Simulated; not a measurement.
# Pt4Sr, PBE with spin-orbit coupling: a self-consistent calculation at fixed positions

Program: an electronic-structure code (development build), plane waves with its own PAW datasets. The cell is a crystal's, with a point defect. It was generated, and needn't be a real material.

## Input

Lengths are in Å, energies in eV and positions fractional. Keys for the starting density, mixing and convergence are left out.

```yaml
crystal:
  lattice:
    - [5.496971, -0.025532, -0.024258]
    - [-2.770597, 4.743557, -0.02149]
    - [-0.019615, -0.03139, 4.458704]
  atoms:
    - { symbol: Pt, position: [0.547187, 0.014241, 0.5133] }
    - { symbol: Pt, position: [0.473993, 0.520684, 0.487383] }
    - { symbol: Pt, position: [0.292475, 0.697729, 0.958655] }
    - { symbol: Pt, position: [0.701546, 0.385038, 0.94078] }
    - { symbol: Sr, position: [0.992609, 0.971961, 0.011404] }
kpoints:
  mp_grid: { grid: [4, 4, 4], shift: [0.5, 0.0, 0.0] }
magnetization:
  noncollinear: true
  spin_orbit: true
scf:
  occupations: { method: gaussian, width: 0.0592 }
hamiltonian:
  pseudopotentials: { kind: paw_fr }
  xc: pbe
basis:
  ecutwfc: 420
```

## Result

- Free energy: -53775.3670 eV per cell, -10755.0734 eV per atom (its zero depends on the PAW datasets)
- Energy extrapolated to zero smearing: -53775.3603 eV per cell
- Valence electrons: 82
- k-points at the start of the run: 32
- Spin: spinor wavefunctions, with every site's spin moment under 0.01 μB

Electrons near each atom are the smooth valence density's integral over a sphere (radii in Å: Pt 1.40, Sr 1.40). The spheres may overlap, only waves up to 11 Å⁻¹ are summed, and the values aren't ionic charges.

| Atom | Electrons |
|---|---|
| Pt 1 | 16.93 |
| Pt 2 | 16.85 |
| Pt 3 | 16.90 |
| Pt 4 | 16.86 |
| Sr 5 | 8.14 |

Long-wave Fourier components of the smooth valence density, as its integral over the cell times exp(-iG·r), in electrons:

| h k l | d, Å | Re | Im |
|---|---|---|---|
| 1 -1 0 | 4.772 | -11.4 | 1.14 |
| 1 0 0 | 4.733 | -29.4 | 2.06 |
| 0 1 0 | 4.730 | -8.77 | 5.98 |
| 0 0 1 | 4.458 | 5.36 | 8.37 |
| 1 0 -1 | 3.270 | 23.0 | 0.63 |
| 0 1 -1 | 3.268 | -6.98 | 6.55 |
| 1 -1 -1 | 3.259 | -10.6 | -3.64 |
| 1 -1 1 | 3.257 | -6.15 | -16.4 |
| 1 0 1 | 3.222 | 19.5 | -4.18 |
| 0 1 1 | 3.222 | -6.48 | 1.27 |
| 2 -1 0 | 2.748 | 21.1 | -4.09 |
| 1 -2 0 | 2.747 | 1.80 | 5.97 |
| 1 1 0 | 2.724 | 22.7 | 0.37 |
| 2 -2 0 | 2.386 | 15.2 | -1.03 |

This state isn't known to be the ground state.
